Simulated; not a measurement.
# Zn4Th, PBE: a self-consistent calculation at fixed positions

Program: an electronic-structure code (development build), plane waves with its own PAW datasets. The cell is disordered. It was generated, and needn't be a real material.

## Input

Lengths are in Å, energies in eV and positions fractional. Keys for the starting density, mixing and convergence are left out.

```yaml
crystal:
  lattice:
    - [4.646574, -0.539047, 0.969107]
    - [-0.70014, 5.300366, 1.399361]
    - [-0.977617, -0.633918, 3.730982]
  atoms:
    - { symbol: Zn, position: [0.515889, 0.414445, 0.428947] }
    - { symbol: Zn, position: [0.724139, 0.995054, 0.883273] }
    - { symbol: Zn, position: [0.93733, 0.235326, 0.348833] }
    - { symbol: Zn, position: [0.2844, 0.160497, 0.94263] }
    - { symbol: Th, position: [0.107301, 0.747584, 0.51029] }
kpoints:
  mp_grid: { grid: [4, 4, 5], shift: [0.0, 0.5, 0.5] }
magnetization:
  spin_polarized: false
scf:
  occupations: { method: fermi_dirac }
  lower_state_search: "off"
hamiltonian:
  pseudopotentials: { kind: paw }
  xc: pbe
basis:
  ecutwfc: 420
```

## Result

- Free energy: -26509.2483 eV per cell, -5301.8497 eV per atom (its zero depends on the PAW datasets)
- Energy extrapolated to zero smearing: -26509.2017 eV per cell
- Valence electrons: 60
- k-points at the start of the run: 40
- Spin: not polarised

Electrons near each atom are the smooth valence density's integral over a sphere (radii in Å: Zn 1.40, Th 1.40). The spheres may overlap, only waves up to 11 Å⁻¹ are summed, and the values aren't ionic charges.

| Atom | Electrons |
|---|---|
| Zn 1 | 11.35 |
| Zn 2 | 11.39 |
| Zn 3 | 11.55 |
| Zn 4 | 11.50 |
| Th 5 | 8.54 |

Long-wave Fourier components of the smooth valence density, as the integral over the cell of the density times exp(-iG·r), in electrons:

| h k l | d, Å | Re | Im |
|---|---|---|---|
| 0 1 0 | 5.401 | 7.97 | -16.4 |
| 1 0 0 | 4.699 | 1.07 | 0.57 |
| 1 -1 0 | 3.905 | 6.76 | 1.69 |
| 0 0 1 | 3.881 | -3.93 | -1.78 |
| 0 1 1 | 3.337 | 10.6 | 8.18 |
| 1 1 0 | 3.269 | 4.89 | 5.00 |
| 1 0 -1 | 3.008 | -3.11 | 2.28 |
| 0 1 -1 | 2.994 | 23.2 | -11.1 |
| 1 0 1 | 2.977 | -2.10 | -5.98 |
| 1 -1 -1 | 2.888 | 1.29 | 2.75 |
| 0 2 0 | 2.700 | -2.30 | -1.18 |
| 1 -1 1 | 2.635 | 2.85 | 2.93 |
| 1 1 1 | 2.580 | -26.2 | -7.26 |
| 1 -2 0 | 2.545 | -5.61 | 16.3 |

This state isn't known to be the ground state.
